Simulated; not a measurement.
# C2Cs2Pd, PBE: a self-consistent calculation at fixed positions

Program: an electronic-structure code (development build), plane waves with its own PAW datasets. The cell is a known structure type with other elements put in, then strained and with its atoms displaced. It was generated, and needn't be a real material.

## Input

Lengths are in Å, energies in eV and positions fractional. Keys for the starting density, mixing and convergence are left out.

```yaml
crystal:
  lattice:
    - [5.638723, 0.007801, -0.008453]
    - [-2.812605, 4.885635, -0.0019]
    - [-0.007851, -0.00657, 5.221376]
  atoms:
    - { symbol: C, position: [0.009104, 0.99814, 0.38286] }
    - { symbol: C, position: [0.999453, 0.997017, 0.61554] }
    - { symbol: Cs, position: [0.339323, 0.658867, 0.257809] }
    - { symbol: Cs, position: [0.669934, 0.340685, 0.723611] }
    - { symbol: Pd, position: [0.003629, 0.01081, 0.994561] }
kpoints:
  mp_grid: { grid: [4, 4, 4], shift: [0.5, 0.5, 0.5] }
magnetization:
  spin_polarized: false
scf:
  occupations: { method: fermi_dirac }
  lower_state_search: "off"
hamiltonian:
  pseudopotentials: { kind: paw }
  xc: pbe
basis:
  ecutwfc: 420
```

## Result

- Free energy: -18815.9947 eV per cell, -3763.1989 eV per atom (its zero depends on the PAW datasets)
- Energy extrapolated to zero smearing: -18815.9947 eV per cell
- Valence electrons: 44
- k-points at the start of the run: 32
- Spin: not polarised

Electrons near each atom are the smooth valence density's integral over a sphere (radii in Å: C 1.06, Cs 1.40, Pd 1.40). The spheres may overlap, only waves up to 11 Å⁻¹ are summed, and the values aren't ionic charges.

| Atom | Electrons |
|---|---|
| C 1 | 4.38 |
| C 2 | 4.41 |
| Cs 3 | 6.70 |
| Cs 4 | 6.70 |
| Pd 5 | 17.57 |

Long-wave Fourier components of the smooth valence density, as its integral over the cell times exp(-iG·r), in electrons:

| h k l | d, Å | Re | Im |
|---|---|---|---|
| 0 0 1 | 5.221 | 9.14 | 0.43 |
| 1 0 0 | 4.891 | 16.3 | -0.36 |
| 0 1 0 | 4.889 | 15.9 | -0.94 |
| 1 -1 0 | 4.879 | 16.9 | 0.56 |
| 1 0 -1 | 3.576 | 16.5 | -1.27 |
| 0 1 -1 | 3.573 | 2.63 | -1.02 |
| 1 -1 -1 | 3.567 | 2.32 | 0.94 |
| 0 1 1 | 3.564 | 16.2 | -0.10 |
| 1 0 1 | 3.563 | 2.38 | 0.05 |
| 1 -1 1 | 3.562 | 16.5 | 1.42 |
| 1 1 0 | 2.825 | 20.5 | -1.19 |
| 2 -1 0 | 2.819 | 20.5 | -0.36 |
| 1 -2 0 | 2.819 | 20.4 | 0.83 |
| 0 0 2 | 2.611 | 6.68 | 0.24 |

This state isn't known to be the ground state.
